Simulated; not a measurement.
# S6P2Hg2, r2SCAN: a self-consistent calculation at fixed positions

Program: an electronic-structure code (development build), plane waves with its own PAW datasets. The cell matches entry 1537461 of the Crystallography Open Database, at 0.972 times its volume per atom.

## Input

Lengths are in Å, energies in eV and positions fractional. Keys for the starting density, mixing and convergence are left out.

```yaml
crystal:
  lattice:
    - [6.192497, 0.0, 0.0]
    - [-3.02118, 5.41685, 0.0]
    - [-1.908759, -1.93881, 6.51272]
  atoms:
    - { symbol: S, position: [0.0761, 0.3345, 0.1901] }
    - { symbol: S, position: [0.9239, 0.6655, 0.8099] }
    - { symbol: S, position: [0.2883, 0.2543, 0.7368] }
    - { symbol: S, position: [0.7117, 0.7457, 0.2632] }
    - { symbol: S, position: [0.5024, 0.1401, 0.2804] }
    - { symbol: S, position: [0.4976, 0.8599, 0.7196] }
    - { symbol: P, position: [0.4546, 0.4375, 0.3312] }
    - { symbol: P, position: [0.5454, 0.5625, 0.6688] }
    - { symbol: Hg, position: [0.8822, 0.2511, 0.661] }
    - { symbol: Hg, position: [0.1178, 0.7489, 0.339] }
kpoints:
  mp_grid: { grid: [4, 4, 3], shift: [0.5, 0.0, 0.0] }
magnetization:
  spin_polarized: false
scf:
  occupations: { method: gaussian, width: 0.1322 }
  lower_state_search: "off"
hamiltonian:
  pseudopotentials: { kind: paw }
  xc: r2scan
basis:
  ecutwfc: 500
```

## Result

- Free energy: -34611.5208 eV per cell, -3461.1521 eV per atom (its zero depends on the PAW datasets)
- Energy extrapolated to zero smearing: -34611.5208 eV per cell
- Valence electrons: 86
- k-points at the start of the run: 24
- Spin: not polarised

Electrons near each atom are the smooth valence density's integral over a sphere (radii in Å: S 1.32, P 1.39, Hg 1.40). The spheres may overlap, only waves up to 11 Å⁻¹ are summed, and the values aren't ionic charges.

| Atom | Electrons |
|---|---|
| S 1 | 5.47 |
| S 2 | 5.47 |
| S 3 | 5.50 |
| S 4 | 5.50 |
| S 5 | 5.47 |
| S 6 | 5.47 |
| P 7 | 5.59 |
| P 8 | 5.59 |
| Hg 9 | 18.58 |
| Hg 10 | 18.58 |

Long-wave Fourier components of the smooth valence density, as the integral over the cell of the density times exp(-iG·r), in electrons:

| h k l | d, Å | Re | Im |
|---|---|---|---|
| 0 0 1 | 6.513 | -21.7 | 0.00 |
| 1 -1 0 | 5.316 | -13.4 | 0.00 |
| 0 1 0 | 5.192 | -5.62 | 0.00 |
| 1 0 0 | 5.020 | 15.0 | 0.00 |
| 1 0 -1 | 4.969 | 10.4 | 0.00 |
| 0 1 -1 | 4.778 | -20.3 | 0.00 |
| 1 -1 -1 | 4.341 | 25.4 | 0.00 |
| 1 -1 1 | 3.927 | -7.70 | 0.00 |
| 0 1 1 | 3.591 | 18.7 | 0.00 |
| 1 0 1 | 3.409 | -18.7 | 0.00 |
| 1 0 -2 | 3.362 | -18.1 | 0.00 |
| 0 0 2 | 3.256 | -29.0 | 0.00 |
| 0 1 -2 | 3.200 | 25.8 | 0.00 |
| 1 1 -1 | 3.129 | -29.5 | 0.00 |

This state isn't known to be the ground state.
